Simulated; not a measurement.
# YCl6LiCs2, r2SCAN: a self-consistent calculation at fixed positions

Program: an electronic-structure code (development build), plane waves with its own PAW datasets. The cell matches entry 4344486 of the Crystallography Open Database, at 1.022 times its volume per atom.

## Input

Lengths are in Å, energies in eV and positions fractional. Keys for the starting density, mixing and convergence are left out.

```yaml
crystal:
  lattice:
    - [0.0, 5.281904, 5.281904]
    - [5.281904, 0.0, 5.281904]
    - [5.281904, 5.281904, 0.0]
  atoms:
    - { symbol: "Y", position: [0.0, 0.0, 0.0] }
    - { symbol: Cl, position: [0.74954, 0.25046, 0.25046] }
    - { symbol: Cl, position: [0.25046, 0.74954, 0.25046] }
    - { symbol: Cl, position: [0.25046, 0.74954, 0.74954] }
    - { symbol: Cl, position: [0.74954, 0.25046, 0.74954] }
    - { symbol: Cl, position: [0.25046, 0.25046, 0.74954] }
    - { symbol: Cl, position: [0.74954, 0.74954, 0.25046] }
    - { symbol: Li, position: [0.5, 0.5, 0.5] }
    - { symbol: Cs, position: [0.25, 0.25, 0.25] }
    - { symbol: Cs, position: [0.75, 0.75, 0.75] }
kpoints:
  mp_grid: { grid: [3, 3, 3], shift: [0.0, 0.0, 0.0] }
magnetization:
  spin_polarized: false
scf:
  occupations: { method: gaussian, width: 0.0347 }
  lower_state_search: "off"
hamiltonian:
  pseudopotentials: { kind: paw }
  xc: r2scan
basis:
  ecutwfc: 500
```

## Result

- Free energy: -21962.4567 eV per cell, -2196.2457 eV per atom (its zero depends on the PAW datasets)
- Energy extrapolated to zero smearing: -21962.4567 eV per cell
- Valence electrons: 74
- k-points at the start of the run: 4
- Spin: not polarised

Electrons near each atom are the smooth valence density's integral over a sphere (radii in Å: Y 1.40, Cl 1.28, Li 1.40, Cs 1.40). The spheres may overlap, only waves up to 11 Å⁻¹ are summed, and the values aren't ionic charges.

| Atom | Electrons |
|---|---|
| Y 1 | 8.76 |
| Cl 2 | 6.26 |
| Cl 3 | 6.26 |
| Cl 4 | 6.26 |
| Cl 5 | 6.26 |
| Cl 6 | 6.26 |
| Cl 7 | 6.26 |
| Li 8 | 2.47 |
| Cs 9 | 6.67 |
| Cs 10 | 6.67 |

Long-wave Fourier components of the smooth valence density, as its integral over the cell times exp(-iG·r), in electrons:

| h k l | d, Å | Re | Im |
|---|---|---|---|
| 0 0 1 | 6.099 | 6.10 | 0.00 |
| 0 1 0 | 6.099 | 6.10 | 0.00 |
| 1 0 0 | 6.099 | 6.10 | 0.00 |
| 1 1 1 | 6.099 | 6.10 | 0.00 |
| 0 1 1 | 5.282 | 9.70 | 0.00 |
| 1 0 1 | 5.282 | 9.70 | 0.00 |
| 1 1 0 | 5.282 | 9.70 | 0.00 |
| 0 1 -1 | 3.735 | 7.72 | 0.00 |
| 1 0 -1 | 3.735 | 7.72 | 0.00 |
| 1 1 2 | 3.735 | 7.72 | 0.00 |
| 1 -1 0 | 3.735 | 7.72 | 0.00 |
| 1 2 1 | 3.735 | 7.72 | 0.00 |
| 2 1 1 | 3.735 | 7.72 | 0.00 |
| 0 1 2 | 3.185 | 3.70 | 0.00 |

This state isn't known to be the ground state.
